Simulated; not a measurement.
# Rh4Mg4Pr4, r2SCAN +U: a self-consistent calculation at fixed positions

Program: an electronic-structure code (development build), plane waves with its own PAW datasets. The cell is strained, with displaced atoms. It was generated, and needn't be a real material.

## Input

Lengths are in Å, energies in eV and positions fractional. Keys for the starting density, mixing and convergence are left out.

```yaml
crystal:
  lattice:
    - [7.00986, 0.027355, -0.030676]
    - [0.015769, 4.031158, 0.019449]
    - [-0.036961, 0.040651, 8.465158]
  atoms:
    - { symbol: Rh, position: [0.254364, 0.237672, 0.379631] }
    - { symbol: Rh, position: [0.247972, 0.750194, 0.862904] }
    - { symbol: Rh, position: [0.750057, 0.262272, 0.129331] }
    - { symbol: Rh, position: [0.748416, 0.754858, 0.621062] }
    - { symbol: Mg, position: [0.132587, 0.258863, 0.058193] }
    - { symbol: Mg, position: [0.365754, 0.751763, 0.550173] }
    - { symbol: Mg, position: [0.640865, 0.235705, 0.448066] }
    - { symbol: Mg, position: [0.859216, 0.746102, 0.943802] }
    - { symbol: Pr, position: [0.033546, 0.243801, 0.675412] }
    - { symbol: Pr, position: [0.466726, 0.748303, 0.182919] }
    - { symbol: Pr, position: [0.54256, 0.251034, 0.827579] }
    - { symbol: Pr, position: [0.970424, 0.731558, 0.321818] }
kpoints:
  mp_grid: { grid: [3, 5, 2], shift: [0.5, 0.0, 0.5] }
magnetization:
  spin_polarized: false
scf:
  occupations: { method: fermi_dirac, width: 0.023 }
hamiltonian:
  pseudopotentials: { kind: paw }
  xc: r2scan
  hubbard:
    projectors: all-electron-ortho-atomic
    sites: [{ species: Pr, l: f, u: 7.59, j: 0.52 }]
basis:
  ecutwfc: 500
```

## Result

- Free energy: -61156.6376 eV per cell, -5096.3865 eV per atom (its zero depends on the PAW datasets)
- Energy extrapolated to zero smearing: -61156.6327 eV per cell
- Valence electrons: 160
- k-points at the start of the run: 15
- Spin: not polarised

Electrons near each atom are the smooth valence density's integral over a sphere (radii in Å: Rh 1.40, Mg 1.40, Pr 1.40). The spheres may overlap, only waves up to 11 Å⁻¹ are summed, and the values aren't ionic charges.

| Atom | Electrons |
|---|---|
| Rh 1 | 16.49 |
| Rh 2 | 16.41 |
| Rh 3 | 16.48 |
| Rh 4 | 16.48 |
| Mg 5 | 9.17 |
| Mg 6 | 9.28 |
| Mg 7 | 9.28 |
| Mg 8 | 9.22 |
| Pr 9 | 10.53 |
| Pr 10 | 10.51 |
| Pr 11 | 10.51 |
| Pr 12 | 10.53 |

Eigenvalues of the Hubbard occupation matrices (for one spin):

- Pr 9 4f: 0.00 0.00 0.01 0.01 0.01 0.01 0.99
- Pr 10 4f: 0.00 0.00 0.01 0.01 0.01 0.01 0.99
- Pr 11 4f: 0.00 0.00 0.01 0.01 0.01 0.01 0.99
- Pr 12 4f: 0.00 0.00 0.01 0.01 0.01 0.01 0.99

Long-wave Fourier components of the smooth valence density, as its integral over the cell times exp(-iG·r), in electrons:

| h k l | d, Å | Re | Im |
|---|---|---|---|
| 0 0 1 | 8.465 | -2.18 | -0.05 |
| 1 0 0 | 7.010 | -0.11 | 0.92 |
| 1 0 -1 | 5.422 | 4.84 | 0.81 |
| 1 0 1 | 5.375 | 5.85 | 1.57 |
| 0 0 2 | 4.232 | 4.10 | 0.34 |
| 0 1 0 | 4.031 | -0.14 | 0.09 |
| 0 1 1 | 3.653 | -23.2 | 0.51 |
| 1 0 -2 | 3.637 | -30.3 | 2.39 |
| 0 1 -1 | 3.626 | 17.7 | -1.92 |
| 1 0 2 | 3.609 | 29.2 | 0.58 |
| 1 1 0 | 3.506 | -0.74 | -1.38 |
| 2 0 0 | 3.505 | -28.6 | -0.91 |
| 1 -1 0 | 3.482 | -1.88 | -0.79 |
| 2 0 -1 | 3.248 | 0.75 | 0.12 |

This state isn't known to be the ground state.
